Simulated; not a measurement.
# Ga8CoIrLi2, r2SCAN +U: a self-consistent calculation at fixed positions

Program: an electronic-structure code (development build), plane waves with its own PAW datasets. The cell is a crystal's, with a point defect. It was generated, and needn't be a real material.

## Input

Lengths are in Å, energies in eV and positions fractional. Keys for the starting density, mixing and convergence are left out.

```yaml
crystal:
  lattice:
    - [0.060378, 5.928348, -0.051354]
    - [6.005778, 0.060378, 0.127505]
    - [2.925608, 3.037647, -5.012433]
  atoms:
    - { symbol: Ga, position: [0.711413, 0.53335, 0.261486] }
    - { symbol: Ga, position: [0.517058, 0.017802, 0.277108] }
    - { symbol: Ga, position: [0.024018, 0.208259, 0.271379] }
    - { symbol: Ga, position: [0.202693, 0.706087, 0.271984] }
    - { symbol: Ga, position: [0.795542, 0.299741, 0.719691] }
    - { symbol: Ga, position: [0.980092, 0.811557, 0.719858] }
    - { symbol: Ga, position: [0.490556, 0.971653, 0.722035] }
    - { symbol: Ga, position: [0.298256, 0.474013, 0.727124] }
    - { symbol: Co, position: [0.253152, 0.249807, 0.497639] }
    - { symbol: Ir, position: [0.764961, 0.75943, 0.48699] }
    - { symbol: Li, position: [0.998165, 0.004266, 0.998001] }
    - { symbol: Li, position: [0.50004, 0.499938, 0.999475] }
kpoints:
  mp_grid: { grid: [4, 4, 4], shift: [0.5, 0.5, 0.5] }
magnetization:
  spin_polarized: false
scf:
  occupations: { method: fermi_dirac }
  lower_state_search: "off"
hamiltonian:
  pseudopotentials: { kind: paw }
  xc: r2scan
  hubbard:
    projectors: all-electron-ortho-atomic
    sites: [{ species: Co, l: d, u_eff: 4.61 }]
basis:
  ecutwfc: 500
```

## Result

- Free energy: -47811.4175 eV per cell, -3984.2848 eV per atom (its zero depends on the PAW datasets)
- Energy extrapolated to zero smearing: -47811.3249 eV per cell
- Valence electrons: 144
- k-points at the start of the run: 32
- Spin: not polarised

Electrons near each atom are the smooth valence density's integral over a sphere (radii in Å: Ga 1.40, Co 1.39, Ir 1.40, Li 1.40). The spheres may overlap, only waves up to 11 Å⁻¹ are summed, and the values aren't ionic charges.

| Atom | Electrons |
|---|---|
| Ga 1 | 12.17 |
| Ga 2 | 12.16 |
| Ga 3 | 12.19 |
| Ga 4 | 12.25 |
| Ga 5 | 12.15 |
| Ga 6 | 12.18 |
| Ga 7 | 12.22 |
| Ga 8 | 12.12 |
| Co 9 | 17.08 |
| Ir 10 | 16.52 |
| Li 11 | 3.37 |
| Li 12 | 3.33 |

Eigenvalues of the Hubbard occupation matrices (for one spin):

- Co 9 3d: 0.74 0.77 0.82 0.87 0.91

Long-wave Fourier components of the smooth valence density, as its integral over the cell times exp(-iG·r), in electrons:

| h k l | d, Å | Re | Im |
|---|---|---|---|
| 0 1 0 | 5.258 | 1.65 | -0.36 |
| 1 0 1 | 5.151 | -1.15 | 0.48 |
| 1 0 0 | 5.071 | 1.30 | -0.83 |
| 0 1 1 | 5.064 | -0.31 | 2.01 |
| 0 0 1 | 5.046 | -37.8 | -1.63 |
| 1 1 1 | 4.261 | 6.72 | 0.61 |
| 1 -1 0 | 4.174 | 8.59 | 0.42 |
| 1 -1 1 | 3.285 | -17.5 | 0.40 |
| 1 1 0 | 3.284 | -17.7 | 1.16 |
| 1 1 2 | 3.228 | -17.5 | -0.72 |
| 1 -1 -1 | 3.151 | -14.4 | 0.41 |
| 0 2 1 | 3.000 | -5.83 | 0.21 |
| 0 1 -1 | 2.990 | -3.45 | 2.12 |
| 2 0 1 | 2.963 | -2.31 | -1.12 |

This state isn't known to be the ground state.
